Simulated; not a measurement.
# Sn2ZnNa6, a composed functional: a self-consistent calculation at fixed positions

Program: an electronic-structure code (development build), plane waves with its own PAW datasets. The cell is disordered. It was generated, and needn't be a real material.

## Input

Lengths are in Å, energies in eV and positions fractional. Keys for the starting density, mixing and convergence are left out.

```yaml
crystal:
  lattice:
    - [7.306188, -0.476657, -1.09896]
    - [-0.119506, 6.11518, 1.598226]
    - [-0.848603, 0.959164, 6.071552]
  atoms:
    - { symbol: Sn, position: [0.37913, 0.413113, 0.471125] }
    - { symbol: Sn, position: [0.626001, 0.023891, 0.552983] }
    - { symbol: Zn, position: [0.54375, 0.340031, 0.075715] }
    - { symbol: Na, position: [0.581666, 0.819977, 0.156422] }
    - { symbol: Na, position: [0.195749, 0.979571, 0.400529] }
    - { symbol: Na, position: [0.156618, 0.130011, 0.83206] }
    - { symbol: Na, position: [0.197186, 0.599308, 0.927035] }
    - { symbol: Na, position: [0.949531, 0.516576, 0.299601] }
    - { symbol: Na, position: [0.787577, 0.396048, 0.76126] }
kpoints:
  mp_grid: { grid: [3, 3, 4], shift: [0.5, 0.5, 0.0] }
magnetization:
  spin_polarized: false
scf:
  occupations: { method: methfessel_paxton, width: 0.0277 }
  lower_state_search: "off"
hamiltonian:
  pseudopotentials: { kind: paw }
  xc: { exchange: pbe, correlation: lyp }
basis:
  ecutwfc: 420
```

## Result

- Free energy: -24284.4079 eV per cell, -2698.2675 eV per atom (its zero depends on the PAW datasets)
- Energy extrapolated to zero smearing: -24284.4078 eV per cell
- Valence electrons: 94
- k-points at the start of the run: 19
- Spin: not polarised

Electrons near each atom are the smooth valence density's integral over a sphere (radii in Å: Sn 1.40, Zn 1.40, Na 1.40). The spheres may overlap, only waves up to 11 Å⁻¹ are summed, and the values aren't ionic charges.

| Atom | Electrons |
|---|---|
| Sn 1 | 12.27 |
| Sn 2 | 12.21 |
| Zn 3 | 11.07 |
| Na 4 | 8.31 |
| Na 5 | 8.31 |
| Na 6 | 8.33 |
| Na 7 | 8.35 |
| Na 8 | 8.30 |
| Na 9 | 8.34 |

Long-wave Fourier components of the smooth valence density, as its integral over the cell times exp(-iG·r), in electrons:

| h k l | d, Å | Re | Im |
|---|---|---|---|
| 1 0 0 | 7.085 | -16.0 | -4.55 |
| 0 1 0 | 5.795 | -8.26 | -14.0 |
| 0 0 1 | 5.482 | -5.94 | -3.59 |
| 0 1 1 | 5.073 | -1.20 | 7.11 |
| 1 0 -1 | 5.034 | 3.27 | -6.58 |
| 1 -1 -1 | 4.719 | 2.36 | 0.00 |
| 1 -1 0 | 4.492 | -4.55 | -5.39 |
| 1 1 0 | 4.479 | -2.64 | 5.89 |
| 1 0 1 | 3.865 | 2.00 | 7.38 |
| 1 1 1 | 3.710 | 9.53 | 1.26 |
| 2 0 0 | 3.543 | -2.54 | -18.8 |
| 2 0 -1 | 3.420 | 1.38 | 7.40 |
| 0 1 -1 | 3.386 | -19.5 | -0.21 |
| 2 -1 -1 | 3.319 | 8.16 | 7.91 |

This state isn't known to be the ground state.
